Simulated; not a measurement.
# Pt7Lu3, r2SCAN: a self-consistent calculation at fixed positions

Program: an electronic-structure code (development build), plane waves with its own PAW datasets. The system is an isolated atom, molecule or cluster in a periodic box.

## Input

Lengths are in Å, energies in eV and positions fractional. Keys for the starting density, mixing and convergence are left out.

```yaml
crystal:
  lattice:
    - [12.357882, 0.0, 0.0]
    - [0.0, 12.357882, 0.0]
    - [0.0, 0.0, 12.357882]
  atoms:
    - { symbol: Pt, position: [0.5, 0.5, 0.5] }
    - { symbol: Lu, position: [0.5, 0.66242388, 0.66242388] }
    - { symbol: Pt, position: [0.66242388, 0.5, 0.66242388] }
    - { symbol: Lu, position: [0.5, 0.33757612, 0.33757612] }
    - { symbol: Pt, position: [0.33757612, 0.33757612, 0.5] }
    - { symbol: Pt, position: [0.66242388, 0.5, 0.33757612] }
    - { symbol: Pt, position: [0.66242388, 0.33757612, 0.5] }
    - { symbol: Lu, position: [0.5, 0.33757612, 0.66242388] }
    - { symbol: Pt, position: [0.66242388, 0.66242388, 0.5] }
    - { symbol: Pt, position: [0.33757612, 0.5, 0.33757612] }
kpoints:
  mp_grid: { grid: [1, 1, 1], shift: [0.0, 0.0, 0.0] }
magnetization:
  spin_polarized: true
scf:
  occupations: { method: fermi_dirac }
hamiltonian:
  pseudopotentials: { kind: paw }
  xc: r2scan
basis:
  ecutwfc: 500
```

## Result

- Free energy: -131976.2512 eV per cell, -13197.6251 eV per atom (its zero depends on the PAW datasets)
- Energy extrapolated to zero smearing: -131976.1059 eV per cell
- Valence electrons: 201
- k-points at the start of the run: 1
- Spin: collinear, with every site's spin moment under 0.01 μB

Electrons near each atom are the smooth valence density's integral over a sphere (radii in Å: Pt 1.40, Lu 1.40). The spheres may overlap, only waves up to 11 Å⁻¹ are summed, and the values aren't ionic charges.

| Atom | Electrons |
|---|---|
| Pt 1 | 16.91 |
| Lu 2 | 22.70 |
| Pt 3 | 16.84 |
| Lu 4 | 22.82 |
| Pt 5 | 16.83 |
| Pt 6 | 16.80 |
| Pt 7 | 16.86 |
| Lu 8 | 22.77 |
| Pt 9 | 16.78 |
| Pt 10 | 16.77 |

Long-wave Fourier components of the smooth valence density, as its integral over the cell times exp(-iG·r), in electrons:

| h k l | d, Å | Re | Im |
|---|---|---|---|
| 0 0 1 | 12.358 | -136 | 5.52 |
| 0 1 0 | 12.358 | -135 | -35.4 |
| 1 0 0 | 12.358 | -145 | 29.9 |
| 0 1 1 | 8.738 | 72.6 | 29.2 |
| 0 1 -1 | 8.738 | 106 | 21.1 |
| 1 0 1 | 8.738 | 82.1 | -34.2 |
| 1 0 -1 | 8.738 | 107 | -9.67 |
| 1 1 0 | 8.738 | 82.1 | 5.41 |
| 1 -1 0 | 8.738 | 107 | -49.4 |
| 1 1 1 | 7.135 | -21.9 | -0.44 |
| 1 1 -1 | 7.135 | -78.6 | -5.87 |
| 1 -1 1 | 7.135 | -78.5 | 35.1 |
| 1 -1 -1 | 7.135 | -69.8 | 29.3 |
| 0 0 2 | 6.179 | 12.4 | -5.66 |

This state isn't known to be the ground state.
